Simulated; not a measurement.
# Ga4O6, a composed functional: a self-consistent calculation at fixed positions

Program: an electronic-structure code (development build), plane waves with its own PAW datasets. The cell is strained, with displaced atoms. It was generated, and needn't be a real material.

## Input

Lengths are in Å, energies in eV and positions fractional. Keys for the starting density, mixing and convergence are left out.

```yaml
crystal:
  lattice:
    - [2.524664, 4.347312, 0.066125]
    - [-2.482172, 4.32278, 0.054081]
    - [-2.485513, 1.495115, 4.50701]
  atoms:
    - { symbol: Ga, position: [0.364139, 0.293059, 0.064089] }
    - { symbol: Ga, position: [0.127405, 0.720408, 0.435586] }
    - { symbol: Ga, position: [0.636446, 0.714425, 0.927198] }
    - { symbol: Ga, position: [0.839053, 0.28463, 0.5833] }
    - { symbol: O, position: [0.565433, 0.196255, 0.743574] }
    - { symbol: O, position: [0.230201, 0.811717, 0.755121] }
    - { symbol: O, position: [0.975652, 0.476972, 0.752219] }
    - { symbol: O, position: [0.450682, 0.806276, 0.26227] }
    - { symbol: O, position: [0.758501, 0.182002, 0.271662] }
    - { symbol: O, position: [0.045867, 0.518466, 0.26197] }
kpoints:
  mp_grid: { grid: [3, 3, 2], shift: [0, 0, 0] }
magnetization:
  spin_polarized: false
scf:
  occupations: { method: fermi_dirac, width: 0.0218 }
hamiltonian:
  pseudopotentials: { kind: paw }
  xc: { exchange: pbesol, correlation: pbesol, exx: { coeff: 0.135 } }
basis:
  ecutwfc: 420
```

## Result

The hybrid ran on the mesh above. Its free energy and density were then corrected to a 4×5×4 mesh, by adding the change that a PBEsol run showed between the two meshes.

- Free energy: -18372.7546 eV per cell, -1837.2755 eV per atom (its zero depends on the PAW datasets)
- Valence electrons: 88
- k-points at the start of the run: 10
- Spin: not polarised

Electrons near each atom are the smooth valence density's integral over a sphere (radii in Å: Ga 1.40, O 0.95). The spheres may overlap, only waves up to 11 Å⁻¹ are summed, and the values aren't ionic charges.

| Atom | Electrons |
|---|---|
| Ga 1 | 12.73 |
| Ga 2 | 13.26 |
| Ga 3 | 12.49 |
| Ga 4 | 13.35 |
| O 5 | 5.85 |
| O 6 | 5.78 |
| O 7 | 5.78 |
| O 8 | 5.76 |
| O 9 | 5.80 |
| O 10 | 5.75 |

Long-wave Fourier components of the smooth valence density, as its integral over the cell times exp(-iG·r), in electrons:

| h k l | d, Å | Re | Im |
|---|---|---|---|
| 0 0 1 | 4.492 | -1.20 | 1.65 |
| 1 0 0 | 4.165 | 0.51 | 1.17 |
| 0 1 1 | 4.123 | 1.33 | -0.66 |
| 1 1 0 | 4.093 | 1.75 | 2.57 |
| 1 1 1 | 3.692 | -11.8 | 0.21 |
| 1 0 -1 | 3.627 | -13.3 | -1.84 |
| 0 1 0 | 3.619 | -11.3 | 0.08 |
| 1 0 1 | 2.688 | -27.0 | -1.11 |
| 0 1 2 | 2.669 | -28.2 | 1.51 |
| 1 1 -1 | 2.625 | -26.9 | -2.25 |
| 2 1 0 | 2.513 | 20.9 | 3.66 |
| 1 -1 -1 | 2.503 | 22.8 | 2.67 |
| 1 2 1 | 2.492 | 19.5 | 0.53 |
| 1 1 2 | 2.317 | 0.67 | -0.03 |

This state isn't known to be the ground state.
